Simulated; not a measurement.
# Ag3Hg2S4, PBE with spin-orbit coupling: a self-consistent calculation at fixed positions

Program: an electronic-structure code (development build), plane waves with its own PAW datasets. The cell is a crystal's, with a point defect. It was generated, and needn't be a real material.

## Input

Lengths are in Å, energies in eV and positions fractional. Keys for the starting density, mixing and convergence are left out.

```yaml
crystal:
  lattice:
    - [4.068876, -0.034621, -0.007007]
    - [-0.06861, 7.920595, -0.103016]
    - [-1.962377, -0.064336, 6.373963]
  atoms:
    - { symbol: Ag, position: [0.582293, 0.155674, 0.401515] }
    - { symbol: Ag, position: [0.359042, 0.645218, 0.092095] }
    - { symbol: Ag, position: [0.399369, 0.860607, 0.598492] }
    - { symbol: Hg, position: [0.04823, 0.994237, 0.021097] }
    - { symbol: Hg, position: [0.975993, 0.490154, 0.46965] }
    - { symbol: S, position: [0.210099, 0.388524, 0.206905] }
    - { symbol: S, position: [0.84567, 0.844064, 0.289014] }
    - { symbol: S, position: [0.809306, 0.646379, 0.786597] }
    - { symbol: S, position: [0.166896, 0.133304, 0.705633] }
kpoints:
  mp_grid: { grid: [5, 3, 3], shift: [0.5, 0.0, 0.5] }
magnetization:
  noncollinear: true
  spin_orbit: true
scf:
  occupations: { method: fermi_dirac, width: 0.067 }
hamiltonian:
  pseudopotentials: { kind: paw_fr }
  xc: pbe
total_charge: -1
basis:
  ecutwfc: 420
```

## Result

- Free energy: -54085.3401 eV per cell, -6009.4822 eV per atom (its zero depends on the PAW datasets)
- Energy extrapolated to zero smearing: -54085.3401 eV per cell
- Valence electrons: 122
- k-points at the start of the run: 23
- Spin: spinor wavefunctions, with every site's spin moment under 0.01 μB

Electrons near each atom are the smooth valence density's integral over a sphere (radii in Å: Ag 1.40, Hg 1.40, S 1.32). The spheres may overlap, only waves up to 11 Å⁻¹ are summed, and the values aren't ionic charges.

| Atom | Electrons |
|---|---|
| Ag 1 | 18.01 |
| Ag 2 | 18.17 |
| Ag 3 | 18.08 |
| Hg 4 | 18.56 |
| Hg 5 | 18.59 |
| S 6 | 5.43 |
| S 7 | 5.31 |
| S 8 | 5.26 |
| S 9 | 5.25 |

Long-wave Fourier components of the smooth valence density, as its integral over the cell times exp(-iG·r), in electrons:

| h k l | d, Å | Re | Im |
|---|---|---|---|
| 0 1 0 | 7.918 | 9.65 | 13.7 |
| 0 0 1 | 6.369 | -13.5 | -15.0 |
| 0 1 -1 | 5.026 | 13.1 | 4.90 |
| 0 1 1 | 4.901 | -1.99 | 21.2 |
| 0 2 0 | 3.959 | 15.7 | -10.7 |
| 1 0 0 | 3.886 | 1.08 | -15.2 |
| 1 0 -1 | 3.865 | 9.36 | -16.1 |
| 1 -1 0 | 3.522 | -20.3 | 4.23 |
| 1 -1 -1 | 3.485 | 36.9 | 8.34 |
| 1 1 -1 | 3.462 | 15.5 | 6.26 |
| 1 1 0 | 3.456 | 3.87 | -6.04 |
| 0 2 -1 | 3.402 | 13.9 | -10.7 |
| 0 2 1 | 3.324 | -6.49 | -13.4 |
| 0 0 2 | 3.184 | 28.4 | -11.0 |

This state isn't known to be the ground state.
